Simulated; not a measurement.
# O4Rh2, r2SCAN with spin-orbit coupling: a self-consistent calculation at fixed positions

Program: an electronic-structure code (development build), plane waves with its own PAW datasets. The cell is strained, with displaced atoms. It was generated, and needn't be a real material.

## Input

Lengths are in Å, energies in eV and positions fractional. Keys for the starting density, mixing and convergence are left out.

```yaml
crystal:
  lattice:
    - [4.407823, 0.000342, -0.002899]
    - [0.000342, 4.404295, 0.000432]
    - [-0.001995, 0.000297, 3.030341]
  atoms:
    - { symbol: O, position: [0.326988, 0.366033, 0.001234] }
    - { symbol: O, position: [0.200627, 0.783124, 0.532748] }
    - { symbol: O, position: [0.706226, 0.679442, 0.959986] }
    - { symbol: O, position: [0.836805, 0.190406, 0.515776] }
    - { symbol: Rh, position: [0.00151, 0.986756, 0.068812], spin: 1, spin_axis: [-0.00066, 0.0001, 1.0] }
    - { symbol: Rh, position: [0.480338, 0.51307, 0.523936], spin: 1, spin_axis: [-0.00066, 0.0001, 1.0] }
kpoints:
  mp_grid: { grid: [4, 4, 6], shift: [0.0, 0.0, 0.5] }
magnetization:
  noncollinear: true
  spin_orbit: true
scf:
  occupations: { method: fermi_dirac }
hamiltonian:
  pseudopotentials: { kind: paw_fr }
  xc: r2scan
basis:
  ecutwfc: 500
```

## Result

- Free energy: -15083.0998 eV per cell, -2513.8500 eV per atom (its zero depends on the PAW datasets)
- Energy extrapolated to zero smearing: -15083.0407 eV per cell
- Valence electrons: 58
- k-points at the start of the run: 96
- Spin: spinor wavefunctions
- Total spin moment of the cell: about (0.0, 0.0, 0.0) μB

Electrons near each atom are the smooth valence density's integral over a sphere (radii in Å: O 0.95, Rh 1.40). The spheres may overlap, only waves up to 11 Å⁻¹ are summed, and the values aren't ionic charges. The spin moments are the program's own, under a smooth weight round each atom that overlaps its neighbours', so an atom can show some of a neighbour's spin and they needn't add up to the total.

| Atom | Electrons | Spin moment (x, y, z), μB |
|---|---|---|
| O 1 | 5.95 | 0.00, 0.00, 0.01 |
| O 2 | 5.95 | 0.00, 0.00, 0.01 |
| O 3 | 5.85 | 0.00, 0.00, 0.00 |
| O 4 | 5.81 | 0.00, 0.00, 0.00 |
| Rh 5 | 17.21 | 0.00, 0.00, 0.01 |
| Rh 6 | 18.24 | 0.00, 0.00, 0.01 |

Long-wave Fourier components of the smooth valence density, as its integral over the cell times exp(-iG·r), in electrons:

| h k l | d, Å | Re | Im |
|---|---|---|---|
| 1 0 0 | 4.408 | 0.61 | -1.82 |
| 0 1 0 | 4.404 | -2.69 | 3.24 |
| 1 1 0 | 3.116 | 25.4 | 2.18 |
| 1 -1 0 | 3.115 | 23.4 | 2.91 |
| 0 0 1 | 3.030 | -0.82 | -0.43 |
| 1 0 -1 | 2.499 | 11.2 | 6.31 |
| 0 1 1 | 2.497 | 9.32 | -4.78 |
| 0 1 -1 | 2.496 | 11.5 | 5.40 |
| 1 0 1 | 2.496 | 10.4 | -3.34 |
| 2 0 0 | 2.204 | 5.92 | 3.79 |
| 0 2 0 | 2.202 | 6.98 | -0.15 |
| 1 -1 -1 | 2.173 | 11.1 | -0.94 |
| 1 1 -1 | 2.173 | -11.5 | 3.14 |
| 1 1 1 | 2.171 | -9.96 | -0.24 |

This state isn't known to be the ground state.
